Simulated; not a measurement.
# Sn17Sb17, r2SCAN: a self-consistent calculation at fixed positions

Program: an electronic-structure code (development build), plane waves with its own PAW datasets. The cell is a slab in vacuum. It was generated, and needn't be a real material.

## Input

Lengths are in Å, energies in eV and positions fractional. Keys for the starting density, mixing and convergence are left out.

```yaml
crystal:
  lattice:
    - [3.621066, 0.0, 0.0]
    - [0.271346, 3.349011, 0.0]
    - [0.0, 0.0, 72.882146]
  atoms:
    - { symbol: Sn, position: [0.488086, 0.51483, 0.015499] }
    - { symbol: Sn, position: [0.501673, 0.576578, 0.061492] }
    - { symbol: Sn, position: [0.507711, 0.548238, 0.109411] }
    - { symbol: Sn, position: [0.511382, 0.444397, 0.163523] }
    - { symbol: Sn, position: [0.429343, 0.540263, 0.211631] }
    - { symbol: Sn, position: [0.482648, 0.577634, 0.258964] }
    - { symbol: Sn, position: [0.504958, 0.4765, 0.309355] }
    - { symbol: Sn, position: [0.420222, 0.462515, 0.357799] }
    - { symbol: Sn, position: [0.456, 0.509653, 0.406117] }
    - { symbol: Sn, position: [0.450886, 0.43268, 0.45647] }
    - { symbol: Sn, position: [0.375673, 0.447933, 0.508926] }
    - { symbol: Sn, position: [0.39039, 0.420003, 0.556771] }
    - { symbol: Sn, position: [0.415834, 0.498135, 0.605725] }
    - { symbol: Sn, position: [0.383663, 0.424759, 0.652012] }
    - { symbol: Sn, position: [0.35851, 0.474241, 0.702722] }
    - { symbol: Sn, position: [0.342078, 0.500145, 0.75641] }
    - { symbol: Sn, position: [0.403519, 0.475412, 0.805058] }
    - { symbol: Sb, position: [0.980365, 0.986722, 0.038442] }
    - { symbol: Sb, position: [0.043712, 0.911228, 0.086267] }
    - { symbol: Sb, position: [0.025674, 0.942327, 0.136769] }
    - { symbol: Sb, position: [0.974211, 0.992718, 0.185071] }
    - { symbol: Sb, position: [0.966595, 0.010068, 0.235273] }
    - { symbol: Sb, position: [0.958846, 0.077866, 0.283366] }
    - { symbol: Sb, position: [0.860891, 0.015722, 0.331682] }
    - { symbol: Sb, position: [0.962827, 0.910533, 0.382464] }
    - { symbol: Sb, position: [0.961056, 0.924547, 0.435096] }
    - { symbol: Sb, position: [0.970987, 0.027339, 0.483123] }
    - { symbol: Sb, position: [0.901875, 0.010026, 0.529076] }
    - { symbol: Sb, position: [0.905, 0.952362, 0.581169] }
    - { symbol: Sb, position: [0.795062, 0.928649, 0.629918] }
    - { symbol: Sb, position: [0.006222, 0.956889, 0.678132] }
    - { symbol: Sb, position: [0.930714, 0.952178, 0.730845] }
    - { symbol: Sb, position: [0.943062, 0.009831, 0.776016] }
    - { symbol: Sb, position: [0.869021, 0.956563, 0.828533] }
kpoints:
  mp_grid: { grid: [5, 5, 1], shift: [0.5, 0.0, 0.0] }
magnetization:
  spin_polarized: false
scf:
  occupations: { method: fermi_dirac }
  lower_state_search: "off"
hamiltonian:
  pseudopotentials: { kind: paw }
  xc: r2scan
basis:
  ecutwfc: 500
```

## Result

- Free energy: -213118.8411 eV per cell, -6268.2012 eV per atom (its zero depends on the PAW datasets)
- Energy extrapolated to zero smearing: -213118.5923 eV per cell
- Valence electrons: 493
- k-points at the start of the run: 13
- Spin: not polarised

Electrons near each atom are the smooth valence density's integral over a sphere (radii in Å: Sn 1.40, Sb 1.40). The spheres may overlap, only waves up to 11 Å⁻¹ are summed, and the values aren't ionic charges.

| Atom | Electrons |
|---|---|
| Sn 1 | 12.21 |
| Sn 2 | 12.45 |
| Sn 3 | 12.38 |
| Sn 4 | 12.37 |
| Sn 5 | 12.34 |
| Sn 6 | 12.36 |
| Sn 7 | 12.48 |
| Sn 8 | 12.32 |
| Sn 9 | 12.31 |
| Sn 10 | 12.37 |
| Sn 11 | 12.47 |
| Sn 12 | 12.29 |
| Sn 13 | 12.40 |
| Sn 14 | 12.43 |
| Sn 15 | 12.33 |
| Sn 16 | 12.53 |
| Sn 17 | 12.27 |
| Sb 18 | 13.32 |
| Sb 19 | 13.38 |
| Sb 20 | 13.13 |
| Sb 21 | 13.28 |
| Sb 22 | 13.28 |
| Sb 23 | 13.22 |
| Sb 24 | 13.35 |
| Sb 25 | 13.27 |
| Sb 26 | 13.23 |
| Sb 27 | 13.19 |
| Sb 28 | 13.31 |
| Sb 29 | 13.23 |
| Sb 30 | 13.38 |
| Sb 31 | 13.27 |
| Sb 32 | 13.16 |
| Sb 33 | 13.34 |
| Sb 34 | 13.06 |

Long-wave Fourier components of the smooth valence density, as its integral over the cell times exp(-iG·r), in electrons:

| h k l | d, Å | Re | Im |
|---|---|---|---|
| 0 0 1 | 72.882 | -79.0 | -43.6 |
| 0 0 2 | 36.441 | -42.7 | -67.0 |
| 0 0 3 | 24.294 | -5.21 | -58.8 |
| 0 0 4 | 18.221 | 17.8 | -42.6 |
| 0 0 5 | 14.576 | 17.9 | -17.4 |
| 0 0 6 | 12.147 | 3.16 | -0.92 |
| 0 0 7 | 10.412 | -17.3 | -8.07 |
| 0 0 8 | 9.110 | -10.5 | -15.2 |
| 0 0 9 | 8.098 | -8.10 | -14.0 |
| 0 0 10 | 7.288 | -2.10 | -16.3 |
| 0 0 11 | 6.626 | 6.00 | -8.84 |
| 0 0 12 | 6.074 | 8.49 | -7.53 |
| 0 0 13 | 5.606 | 1.41 | 2.96 |
| 0 0 14 | 5.206 | -19.2 | -11.0 |

This state isn't known to be the ground state.
